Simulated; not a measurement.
# Pt2F8, PBE: a self-consistent calculation at fixed positions

Program: an electronic-structure code (development build), plane waves with its own PAW datasets. The cell is strained, with displaced atoms. It was generated, and needn't be a real material.

## Input

Lengths are in Å, energies in eV and positions fractional. Keys for the starting density, mixing and convergence are left out.

```yaml
crystal:
  lattice:
    - [0.028259, 4.830489, 2.963277]
    - [-0.09541, -4.740703, 2.817345]
    - [4.933677, 0.01898, -2.946682]
  atoms:
    - { symbol: Pt, position: [0.99956, 8.9e-05, 0.993537] }
    - { symbol: Pt, position: [0.75372, 0.248435, 0.497973] }
    - { symbol: F, position: [0.278316, 0.005763, 0.316782] }
    - { symbol: F, position: [0.677403, 0.955225, 0.66697] }
    - { symbol: F, position: [0.71246, 0.939461, 0.18654] }
    - { symbol: F, position: [0.752113, 0.52848, 0.814398] }
    - { symbol: F, position: [0.775177, 0.496299, 0.327677] }
    - { symbol: F, position: [0.171815, 0.442351, 0.675327] }
    - { symbol: F, position: [0.199484, 0.418063, 0.169105] }
    - { symbol: F, position: [0.250215, 0.026358, 0.825209] }
kpoints:
  mp_grid: { grid: [4, 4, 4], shift: [0.5, 0.5, 0.0] }
magnetization:
  spin_polarized: false
scf:
  occupations: { method: methfessel_paxton, width: 0.0163 }
  lower_state_search: "off"
hamiltonian:
  pseudopotentials: { kind: paw }
  xc: pbe
basis:
  ecutwfc: 420
```

## Result

- Free energy: -31502.9094 eV per cell, -3150.2909 eV per atom (its zero depends on the PAW datasets)
- Energy extrapolated to zero smearing: -31502.9094 eV per cell
- Valence electrons: 92
- k-points at the start of the run: 32
- Spin: not polarised

Electrons near each atom are the smooth valence density's integral over a sphere (radii in Å: Pt 1.40, F 0.96). The spheres may overlap, only waves up to 11 Å⁻¹ are summed, and the values aren't ionic charges.

| Atom | Electrons |
|---|---|
| Pt 1 | 17.27 |
| Pt 2 | 17.31 |
| F 3 | 6.62 |
| F 4 | 6.64 |
| F 5 | 6.66 |
| F 6 | 6.67 |
| F 7 | 6.68 |
| F 8 | 6.66 |
| F 9 | 6.73 |
| F 10 | 6.66 |

Long-wave Fourier components of the smooth valence density, as the integral over the cell of the density times exp(-iG·r), in electrons:

| h k l | d, Å | Re | Im |
|---|---|---|---|
| 0 0 1 | 4.898 | -0.66 | 0.24 |
| 1 -1 0 | 4.783 | 0.30 | 0.50 |
| 1 0 -1 | 4.476 | 13.3 | -15.9 |
| 1 0 0 | 4.452 | 14.6 | 13.8 |
| 0 1 -1 | 4.426 | 14.2 | 13.5 |
| 0 1 0 | 4.309 | 13.9 | -15.0 |
| 1 -1 1 | 3.468 | 27.1 | 0.08 |
| 1 -1 -1 | 3.377 | 26.2 | -1.35 |
| 1 1 -1 | 2.889 | -0.19 | 0.37 |
| 0 1 -2 | 2.757 | 9.74 | -10.2 |
| 1 0 -2 | 2.745 | 10.3 | 8.86 |
| 1 0 1 | 2.728 | 10.0 | -10.5 |
| 2 -1 0 | 2.727 | 9.16 | -9.66 |
| 2 -1 -1 | 2.709 | 10.3 | 8.91 |

This state isn't known to be the ground state.
